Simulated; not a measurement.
# Ba2Cd2F8, a composed functional: a self-consistent calculation at fixed positions

Program: an electronic-structure code (development build), plane waves with its own PAW datasets. The cell is disordered. It was generated, and needn't be a real material.

## Input

Lengths are in Å, energies in eV and positions fractional. Keys for the starting density, mixing and convergence are left out.

```yaml
crystal:
  lattice:
    - [6.08058, -0.030376, -1.784811]
    - [0.710447, 5.908431, 0.409246]
    - [0.386139, -1.414582, 5.688257]
  atoms:
    - { symbol: Ba, position: [0.108994, 0.631856, 0.636473] }
    - { symbol: Ba, position: [0.142743, 0.065081, 0.209927] }
    - { symbol: Cd, position: [0.672654, 0.875438, 0.29368] }
    - { symbol: Cd, position: [0.571844, 0.279138, 0.635923] }
    - { symbol: F, position: [0.740532, 0.923467, 0.728118] }
    - { symbol: F, position: [0.725603, 0.29062, 0.226205] }
    - { symbol: F, position: [0.578136, 0.683562, 0.689876] }
    - { symbol: F, position: [0.408749, 0.498817, 0.09857] }
    - { symbol: F, position: [0.648222, 0.575267, 0.967096] }
    - { symbol: F, position: [0.909159, 0.486352, 0.124905] }
    - { symbol: F, position: [0.264723, 0.220837, 0.822072] }
    - { symbol: F, position: [0.624435, 0.086195, 0.971489] }
kpoints:
  mp_grid: { grid: [3, 3, 3], shift: [0.0, 0.0, 0.0] }
magnetization:
  spin_polarized: false
scf:
  occupations: { method: fermi_dirac }
  lower_state_search: "off"
hamiltonian:
  pseudopotentials: { kind: paw }
  xc:
    exchange: { pbe: { weight: 1.0, kappa: 0.484, mu: 0.1535 } }
    correlation: pbesol
basis:
  ecutwfc: 420
```

## Result

- Free energy: -34593.3477 eV per cell, -2882.7790 eV per atom (its zero depends on the PAW datasets)
- Energy extrapolated to zero smearing: -34593.2074 eV per cell
- Valence electrons: 116
- k-points at the start of the run: 14
- Spin: not polarised

Electrons near each atom are the smooth valence density's integral over a sphere (radii in Å: Ba 1.40, Cd 1.40, F 0.96). The spheres may overlap, only waves up to 11 Å⁻¹ are summed, and the values aren't ionic charges.

| Atom | Electrons |
|---|---|
| Ba 1 | 7.27 |
| Ba 2 | 7.27 |
| Cd 3 | 18.56 |
| Cd 4 | 18.52 |
| F 5 | 6.63 |
| F 6 | 6.58 |
| F 7 | 6.61 |
| F 8 | 6.56 |
| F 9 | 6.60 |
| F 10 | 6.60 |
| F 11 | 6.60 |
| F 12 | 6.60 |

Long-wave Fourier components of the smooth valence density, as its integral over the cell times exp(-iG·r), in electrons:

| h k l | d, Å | Re | Im |
|---|---|---|---|
| 1 0 0 | 6.188 | -31.0 | 33.1 |
| 0 1 0 | 5.874 | 0.13 | -7.50 |
| 0 0 1 | 5.681 | 4.52 | 0.85 |
| 1 0 -1 | 4.668 | -5.63 | 8.85 |
| 0 1 -1 | 4.427 | -15.4 | 4.51 |
| 1 1 0 | 4.389 | -8.76 | 15.7 |
| 1 -1 0 | 4.142 | 6.93 | 1.38 |
| 1 1 -1 | 3.993 | 11.2 | -17.9 |
| 1 0 1 | 3.826 | 11.0 | -12.9 |
| 0 1 1 | 3.809 | 1.51 | -8.57 |
| 1 -1 -1 | 3.390 | -8.70 | -2.39 |
| 1 -1 1 | 3.305 | 17.4 | 6.23 |
| 1 1 1 | 3.115 | -13.0 | -6.24 |
| 2 0 0 | 3.094 | -9.29 | -35.4 |

This state isn't known to be the ground state.
